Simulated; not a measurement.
# Ba3Cr2O8, a composed functional: a self-consistent calculation at fixed positions

Program: an electronic-structure code (development build), plane waves with its own PAW datasets. The cell is a slab in vacuum. It was generated, and needn't be a real material.

## Input

Lengths are in Å, energies in eV and positions fractional. Keys for the starting density, mixing and convergence are left out.

```yaml
crystal:
  lattice:
    - [5.802397, 0.0, 0.0]
    - [2.907453, 7.384977, 0.0]
    - [0.0, 0.0, 15.731097]
  atoms:
    - { symbol: Ba, position: [0.793448, 0.920775, 0.153942], spin: 0.0 }
    - { symbol: Ba, position: [0.076523, 0.339442, 0.09234], spin: 0.0 }
    - { symbol: Ba, position: [0.509665, 0.497783, 0.219828], spin: 0.0 }
    - { symbol: Cr, position: [0.371823, 0.762345, 0.028843], spin: 3.0 }
    - { symbol: Cr, position: [0.215362, 0.086794, 0.283215], spin: 3.0 }
    - { symbol: O, position: [0.249403, 0.989704, 0.05593], spin: 0.0 }
    - { symbol: O, position: [0.322274, 0.864821, 0.26156], spin: 0.0 }
    - { symbol: O, position: [0.415333, 0.184692, 0.238045], spin: 0.0 }
    - { symbol: O, position: [0.618861, 0.271967, 0.08707], spin: 0.0 }
    - { symbol: O, position: [0.887383, 0.183502, 0.237292], spin: 0.0 }
    - { symbol: O, position: [0.158687, 0.656796, 0.072298], spin: 0.0 }
    - { symbol: O, position: [0.678045, 0.654972, 0.076408], spin: 0.0 }
    - { symbol: O, position: [0.951175, 0.588083, 0.223111], spin: 0.0 }
kpoints:
  mp_grid: { grid: [4, 3, 1], shift: [0.5, 0.5, 0.0] }
magnetization:
  spin_polarized: true
scf:
  occupations: { method: gaussian, width: 0.0251 }
hamiltonian:
  pseudopotentials: { kind: paw }
  xc: { exchange: { slater: 0.88, rpw86: 0.12 }, correlation: pbe }
basis:
  ecutwfc: 420
```

## Result

- Free energy: -28273.6867 eV per cell, -2174.8990 eV per atom (its zero depends on the PAW datasets)
- Energy extrapolated to zero smearing: -28273.6846 eV per cell
- Valence electrons: 106
- k-points at the start of the run: 6
- Spin: collinear
- Total spin moment of the cell: about 2.0 μB

Electrons near each atom are the smooth valence density's integral over a sphere (radii in Å: Ba 1.40, Cr 1.40, O 0.95). The spheres may overlap, only waves up to 11 Å⁻¹ are summed, and the values aren't ionic charges. The spin moments are the program's own, from other spheres that don't overlap.

| Atom | Electrons | Spin moment, μB |
|---|---|---|
| Ba 1 | 7.34 | -0.01 |
| Ba 2 | 7.34 | 0.00 |
| Ba 3 | 7.34 | 0.00 |
| Cr 4 | 14.28 | 1.29 |
| Cr 5 | 14.55 | 1.15 |
| O 6 | 5.54 | -0.06 |
| O 7 | 5.57 | -0.06 |
| O 8 | 5.54 | -0.08 |
| O 9 | 5.35 | -0.64 |
| O 10 | 5.48 | -0.10 |
| O 11 | 5.48 | -0.10 |
| O 12 | 5.50 | -0.11 |
| O 13 | 5.35 | -0.64 |

Long-wave Fourier components of the smooth valence density, as its integral over the cell times exp(-iG·r), in electrons:

| h k l | d, Å | Re | Im |
|---|---|---|---|
| 0 0 1 | 15.731 | 48.7 | -72.6 |
| 0 0 2 | 7.865 | -15.9 | -39.2 |
| 0 1 0 | 7.385 | 8.64 | 4.02 |
| 0 1 1 | 6.685 | -10.5 | 4.93 |
| 0 1 -1 | 6.685 | 2.40 | 22.0 |
| 1 1 0 | 5.402 | 4.89 | -21.7 |
| 1 0 0 | 5.399 | -5.67 | -20.1 |
| 0 1 2 | 5.384 | -3.10 | 27.3 |
| 0 1 -2 | 5.384 | -14.9 | 12.1 |
| 0 0 3 | 5.244 | 5.80 | 0.63 |
| 1 1 1 | 5.109 | -5.37 | -5.80 |
| 1 1 -1 | 5.109 | 18.9 | -7.45 |
| 1 0 1 | 5.107 | -16.7 | -5.44 |
| 1 0 -1 | 5.107 | 5.06 | -6.09 |

This state isn't known to be the ground state.
